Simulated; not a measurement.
# O, a composed functional: a self-consistent calculation at fixed positions

Program: an electronic-structure code (development build), plane waves with its own PAW datasets. The system is an isolated atom, molecule or cluster in a periodic box.

## Input

Lengths are in Å, energies in eV and positions fractional. Keys for the starting density, mixing and convergence are left out.

```yaml
crystal:
  lattice:
    - [11.905971, 0.0, 0.0]
    - [0.0, 9.566554, 0.0]
    - [0.0, 0.0, 9.864513]
  atoms:
    - { symbol: O, position: [0.293928, 0.948619, 0.797857] }
kpoints:
  mp_grid: { grid: [1, 1, 1], shift: [0.0, 0.0, 0.0] }
magnetization:
  spin_polarized: false
scf:
  occupations: { method: fermi_dirac, width: 0.016 }
  lower_state_search: "off"
hamiltonian:
  pseudopotentials: { kind: paw }
  xc: { exchange: { slater: 0.41, b88: 0.59 }, correlation: lda }
basis:
  ecutwfc: 420
```

## Result

- Free energy: -560.3197 eV per cell, -560.3197 eV per atom (its zero depends on the PAW datasets)
- Energy extrapolated to zero smearing: -560.2892 eV per cell
- Valence electrons: 6
- k-points at the start of the run: 1
- Spin: not polarised

Electrons near each atom are the smooth valence density's integral over a sphere (radii in Å: O 0.95). The spheres may overlap, only waves up to 11 Å⁻¹ are summed, and the values aren't ionic charges.

| Atom | Electrons |
|---|---|
| O 1 | 5.00 |

Long-wave Fourier components of the smooth valence density, as its integral over the cell times exp(-iG·r), in electrons:

| h k l | d, Å | Re | Im |
|---|---|---|---|
| 1 0 0 | 11.906 | -1.60 | -5.63 |
| 0 0 1 | 9.864 | 1.71 | 5.52 |
| 0 1 0 | 9.567 | 5.48 | 1.83 |
| 1 0 1 | 7.596 | 4.73 | -3.08 |
| 1 0 -1 | 7.596 | -5.65 | -0.14 |
| 1 1 0 | 7.457 | 0.26 | -5.62 |
| 1 -1 0 | 7.457 | -3.17 | -4.65 |
| 0 1 1 | 6.867 | -0.12 | 5.57 |
| 0 1 -1 | 6.867 | 3.25 | -4.52 |
| 2 0 0 | 5.953 | -4.63 | 2.85 |
| 1 1 1 | 5.949 | 5.26 | -1.37 |
| 1 1 -1 | 5.949 | -5.11 | -1.85 |
| 1 -1 1 | 5.949 | 3.38 | -4.26 |
| 1 -1 -1 | 5.949 | -5.20 | 1.60 |

This state isn't known to be the ground state.
